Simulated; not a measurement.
# Mg6Sb4, PBE: a self-consistent calculation at fixed positions

Program: an electronic-structure code (development build), plane waves with its own PAW datasets. The cell is disordered. It was generated, and needn't be a real material.

## Input

Lengths are in Å, energies in eV and positions fractional. Keys for the starting density, mixing and convergence are left out.

```yaml
crystal:
  lattice:
    - [6.480115, -0.245868, -0.55311]
    - [0.286185, 6.713181, 0.499421]
    - [0.177971, 0.585653, 6.023683]
  atoms:
    - { symbol: Mg, position: [0.666724, 0.171651, 0.459704] }
    - { symbol: Mg, position: [0.767975, 0.412177, 0.824326] }
    - { symbol: Sb, position: [0.603741, 0.720658, 0.428069] }
    - { symbol: Sb, position: [0.540753, 0.044942, 0.023879] }
    - { symbol: Sb, position: [0.098125, 0.127748, 0.043427] }
    - { symbol: Sb, position: [0.857509, 0.844143, 0.809558] }
    - { symbol: Mg, position: [0.284659, 0.686351, 0.956534] }
    - { symbol: Mg, position: [0.325041, 0.365558, 0.668001] }
    - { symbol: Mg, position: [0.161569, 0.825763, 0.465013] }
    - { symbol: Mg, position: [0.999158, 0.46141, 0.288041] }
kpoints:
  mp_grid: { grid: [3, 3, 3], shift: [0.0, 0.0, 0.0] }
magnetization:
  spin_polarized: false
scf:
  occupations: { method: fermi_dirac }
  lower_state_search: "off"
hamiltonian:
  pseudopotentials: { kind: paw }
  xc: pbe
basis:
  ecutwfc: 420
```

## Result

- Free energy: -37479.8765 eV per cell, -3747.9876 eV per atom (its zero depends on the PAW datasets)
- Energy extrapolated to zero smearing: -37479.7954 eV per cell
- Valence electrons: 120
- k-points at the start of the run: 14
- Spin: not polarised

Electrons near each atom are the smooth valence density's integral over a sphere (radii in Å: Mg 1.40, Sb 1.40). The spheres may overlap, only waves up to 11 Å⁻¹ are summed, and the values aren't ionic charges.

| Atom | Electrons |
|---|---|
| Mg 1 | 8.86 |
| Mg 2 | 8.88 |
| Sb 3 | 13.09 |
| Sb 4 | 13.13 |
| Sb 5 | 13.14 |
| Sb 6 | 13.15 |
| Mg 7 | 8.84 |
| Mg 8 | 8.87 |
| Mg 9 | 8.84 |
| Mg 10 | 8.87 |

Long-wave Fourier components of the smooth valence density, as its integral over the cell times exp(-iG·r), in electrons:

| h k l | d, Å | Re | Im |
|---|---|---|---|
| 0 1 0 | 6.638 | 9.12 | 5.48 |
| 1 0 0 | 6.497 | 0.05 | 6.22 |
| 0 0 1 | 5.955 | 6.95 | 6.23 |
| 0 1 1 | 4.867 | 12.7 | -12.4 |
| 1 1 0 | 4.663 | -3.77 | 2.59 |
| 1 -1 0 | 4.623 | -4.38 | 3.71 |
| 1 0 -1 | 4.526 | 12.5 | -6.13 |
| 1 0 1 | 4.265 | 2.08 | -8.02 |
| 0 1 -1 | 4.097 | 14.5 | -5.79 |
| 1 -1 -1 | 3.977 | -9.78 | -14.3 |
| 1 1 1 | 3.818 | -19.8 | 2.77 |
| 1 1 -1 | 3.540 | 11.6 | -11.5 |
| 1 -1 1 | 3.395 | 4.65 | 16.8 |
| 0 2 0 | 3.319 | -9.40 | 2.55 |

This state isn't known to be the ground state.
